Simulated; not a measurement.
# Co3In4Lu4, PBE: a self-consistent calculation at fixed positions

Program: an electronic-structure code (development build), plane waves with its own PAW datasets. The cell is a crystal's, with a point defect. It was generated, and needn't be a real material.

## Input

Lengths are in Å, energies in eV and positions fractional. Keys for the starting density, mixing and convergence are left out.

```yaml
crystal:
  lattice:
    - [7.163205, -0.049875, 0.028537]
    - [-0.030915, 4.589476, 0.049694]
    - [0.030339, 0.085235, 7.280087]
  atoms:
    - { symbol: Co, position: [0.341616, 0.740903, 0.061686] }
    - { symbol: Co, position: [0.666082, 0.26785, 0.937913] }
    - { symbol: Co, position: [0.866158, 0.765639, 0.449383] }
    - { symbol: In, position: [0.785532, 0.248529, 0.604825] }
    - { symbol: In, position: [0.67517, 0.741467, 0.135135] }
    - { symbol: In, position: [0.297615, 0.294867, 0.879979] }
    - { symbol: In, position: [0.203943, 0.750826, 0.390696] }
    - { symbol: Lu, position: [0.468822, 0.232909, 0.323808] }
    - { symbol: Lu, position: [0.996136, 0.775262, 0.793333] }
    - { symbol: Lu, position: [0.99182, 0.258645, 0.192462] }
    - { symbol: Lu, position: [0.527002, 0.74711, 0.678382] }
kpoints:
  mp_grid: { grid: [3, 4, 3], shift: [0.5, 0.5, 0.5] }
magnetization:
  spin_polarized: false
scf:
  occupations: { method: fermi_dirac }
  lower_state_search: "off"
hamiltonian:
  pseudopotentials: { kind: paw }
  xc: pbe
basis:
  ecutwfc: 420
```

## Result

- Free energy: -96700.8076 eV per cell, -8790.9825 eV per atom (its zero depends on the PAW datasets)
- Energy extrapolated to zero smearing: -96700.6516 eV per cell
- Valence electrons: 203
- k-points at the start of the run: 18
- Spin: not polarised

Electrons near each atom are the smooth valence density's integral over a sphere (radii in Å: Co 1.39, In 1.40, Lu 1.40). The spheres may overlap, only waves up to 11 Å⁻¹ are summed, and the values aren't ionic charges.

| Atom | Electrons |
|---|---|
| Co 1 | 16.62 |
| Co 2 | 16.50 |
| Co 3 | 16.73 |
| In 4 | 11.76 |
| In 5 | 11.71 |
| In 6 | 11.64 |
| In 7 | 11.75 |
| Lu 8 | 22.88 |
| Lu 9 | 22.82 |
| Lu 10 | 22.79 |
| Lu 11 | 22.89 |

Long-wave Fourier components of the smooth valence density, as its integral over the cell times exp(-iG·r), in electrons:

| h k l | d, Å | Re | Im |
|---|---|---|---|
| 0 0 1 | 7.279 | 6.44 | -5.24 |
| 1 0 0 | 7.162 | -8.19 | 13.0 |
| 1 0 1 | 5.127 | -13.7 | -12.7 |
| 1 0 -1 | 5.084 | 9.34 | -9.49 |
| 0 1 0 | 4.588 | -0.26 | 15.2 |
| 0 1 1 | 3.922 | -38.4 | -15.5 |
| 1 -1 0 | 3.888 | -4.66 | -5.43 |
| 0 1 -1 | 3.842 | 25.9 | -14.7 |
| 1 1 0 | 3.840 | 11.6 | 9.27 |
| 0 0 2 | 3.639 | -19.4 | 5.94 |
| 2 0 0 | 3.581 | 31.1 | 14.9 |
| 1 -1 -1 | 3.450 | -13.8 | 8.54 |
| 1 1 1 | 3.429 | 4.58 | -3.50 |
| 1 -1 1 | 3.409 | -3.13 | 15.3 |

This state isn't known to be the ground state.
